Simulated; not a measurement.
# F6NaMnCs2, PBE: a self-consistent calculation at fixed positions

Program: an electronic-structure code (development build), plane waves with its own PAW datasets. The cell is strained, with displaced atoms. It was generated, and needn't be a real material.

## Input

Lengths are in Å, energies in eV and positions fractional. Keys for the starting density, mixing and convergence are left out.

```yaml
crystal:
  lattice:
    - [0.001666, 4.346878, 4.349648]
    - [4.343362, -0.001828, 4.353142]
    - [4.345554, 4.352563, -0.004019]
  atoms:
    - { symbol: F, position: [0.762004, 0.227676, 0.222249] }
    - { symbol: F, position: [0.218639, 0.778996, 0.228526] }
    - { symbol: F, position: [0.222025, 0.766549, 0.79468] }
    - { symbol: F, position: [0.809439, 0.211051, 0.762563] }
    - { symbol: F, position: [0.200002, 0.205452, 0.778159] }
    - { symbol: F, position: [0.801775, 0.777465, 0.204615] }
    - { symbol: Na, position: [0.534586, 0.51583, 0.489897] }
    - { symbol: Mn, position: [0.99219, 0.003571, 0.005182] }
    - { symbol: Cs, position: [0.25851, 0.281145, 0.212533] }
    - { symbol: Cs, position: [0.7241, 0.738259, 0.771842] }
kpoints:
  mp_grid: { grid: [4, 4, 4], shift: [0.0, 0.0, 0.0] }
magnetization:
  spin_polarized: false
scf:
  occupations: { method: fermi_dirac }
  lower_state_search: "off"
hamiltonian:
  pseudopotentials: { kind: paw }
  xc: pbe
basis:
  ecutwfc: 420
```

## Result

- Free energy: -21585.2360 eV per cell, -2158.5236 eV per atom (its zero depends on the PAW datasets)
- Energy extrapolated to zero smearing: -21585.0484 eV per cell
- Valence electrons: 84
- k-points at the start of the run: 36
- Spin: not polarised

Electrons near each atom are the smooth valence density's integral over a sphere (radii in Å: F 0.96, Na 1.40, Mn 1.40, Cs 1.40). The spheres may overlap, only waves up to 11 Å⁻¹ are summed, and the values aren't ionic charges.

| Atom | Electrons |
|---|---|
| F 1 | 6.71 |
| F 2 | 6.70 |
| F 3 | 6.71 |
| F 4 | 6.73 |
| F 5 | 6.74 |
| F 6 | 6.75 |
| Na 7 | 8.24 |
| Mn 8 | 15.93 |
| Cs 9 | 6.73 |
| Cs 10 | 6.73 |

Long-wave Fourier components of the smooth valence density, as its integral over the cell times exp(-iG·r), in electrons:

| h k l | d, Å | Re | Im |
|---|---|---|---|
| 0 0 1 | 5.027 | 14.4 | -0.77 |
| 0 1 0 | 5.023 | 10.7 | 0.88 |
| 1 1 1 | 5.020 | 15.1 | 2.27 |
| 1 0 0 | 5.018 | 13.2 | 1.92 |
| 1 1 0 | 4.353 | 23.7 | -2.33 |
| 1 0 1 | 4.351 | 22.7 | -0.73 |
| 0 1 1 | 4.344 | 22.5 | 1.70 |
| 0 1 -1 | 3.080 | 13.4 | -0.89 |
| 1 1 2 | 3.075 | 13.4 | 1.03 |
| 1 0 -1 | 3.075 | 13.8 | -2.78 |
| 2 1 1 | 3.075 | 14.7 | -0.98 |
| 1 2 1 | 3.075 | 14.0 | -4.54 |
| 1 -1 0 | 3.072 | 13.7 | 0.84 |
| 1 1 -1 | 2.626 | -2.69 | 3.28 |

This state isn't known to be the ground state.
